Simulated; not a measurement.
# Cd6S4Rb2, a composed functional: a self-consistent calculation at fixed positions

Program: an electronic-structure code (development build), plane waves with its own PAW datasets. The cell is a known structure type with other elements put in, then strained and with its atoms displaced. It was generated, and needn't be a real material.

## Input

Lengths are in Å, energies in eV and positions fractional. Keys for the starting density, mixing and convergence are left out.

```yaml
crystal:
  lattice:
    - [-0.003308, 4.401004, 0.010729]
    - [8.280071, -2.206752, -0.015764]
    - [3.579113, -0.022399, -8.078671]
  atoms:
    - { symbol: Cd, position: [0.051745, 0.099999, 0.608942] }
    - { symbol: Cd, position: [0.922063, 0.885723, 0.402173] }
    - { symbol: S, position: [0.499033, 0.024131, 0.797632] }
    - { symbol: S, position: [0.476481, 0.953033, 0.22381] }
    - { symbol: Cd, position: [0.58421, 0.194144, 0.373841] }
    - { symbol: Cd, position: [0.405172, 0.817368, 0.6408] }
    - { symbol: Cd, position: [0.674341, 0.384614, 0.550959] }
    - { symbol: Cd, position: [0.294622, 0.626476, 0.434435] }
    - { symbol: S, position: [0.214768, 0.387101, 0.299069] }
    - { symbol: S, position: [0.79548, 0.584978, 0.708914] }
    - { symbol: Rb, position: [0.107977, 0.262421, 0.949693] }
    - { symbol: Rb, position: [0.870474, 0.745416, 0.053716] }
kpoints:
  mp_grid: { grid: [4, 3, 3], shift: [0.0, 0.0, 0.5] }
magnetization:
  spin_polarized: false
scf:
  occupations: { method: fermi_dirac }
  lower_state_search: "off"
hamiltonian:
  pseudopotentials: { kind: paw }
  xc: { exchange: { slater: 0.33, b88: 0.67 }, correlation: pbe }
basis:
  ecutwfc: 420
```

## Result

- Free energy: -59239.3493 eV per cell, -4936.6124 eV per atom (its zero depends on the PAW datasets)
- Energy extrapolated to zero smearing: -59239.2689 eV per cell
- Valence electrons: 162
- k-points at the start of the run: 19
- Spin: not polarised

Electrons near each atom are the smooth valence density's integral over a sphere (radii in Å: Cd 1.40, S 1.32, Rb 1.40). The spheres may overlap, only waves up to 11 Å⁻¹ are summed, and the values aren't ionic charges.

| Atom | Electrons |
|---|---|
| Cd 1 | 18.77 |
| Cd 2 | 18.79 |
| S 3 | 5.25 |
| S 4 | 5.27 |
| Cd 5 | 18.82 |
| Cd 6 | 18.74 |
| Cd 7 | 18.83 |
| Cd 8 | 18.81 |
| S 9 | 5.25 |
| S 10 | 5.21 |
| Rb 11 | 7.46 |
| Rb 12 | 7.46 |

Long-wave Fourier components of the smooth valence density, as its integral over the cell times exp(-iG·r), in electrons:

| h k l | d, Å | Re | Im |
|---|---|---|---|
| 0 0 1 | 8.074 | -75.5 | 0.35 |
| 0 1 0 | 7.565 | 17.0 | 1.74 |
| 0 1 1 | 7.159 | -4.37 | 2.79 |
| 0 1 -1 | 4.657 | -2.10 | -2.81 |
| 0 1 2 | 4.376 | -7.99 | -4.81 |
| 1 0 0 | 4.226 | -7.04 | 0.27 |
| 1 -1 0 | 4.225 | -4.67 | -1.93 |
| 0 2 1 | 4.130 | -0.96 | 3.23 |
| 0 0 2 | 4.037 | 24.2 | 2.92 |
| 1 -1 -1 | 3.940 | 10.7 | 3.67 |
| 1 0 1 | 3.924 | 15.2 | -0.10 |
| 0 2 0 | 3.782 | -15.1 | 3.98 |
| 1 0 -1 | 3.588 | 6.00 | -1.79 |
| 0 2 2 | 3.579 | -0.45 | -3.88 |

This state isn't known to be the ground state.
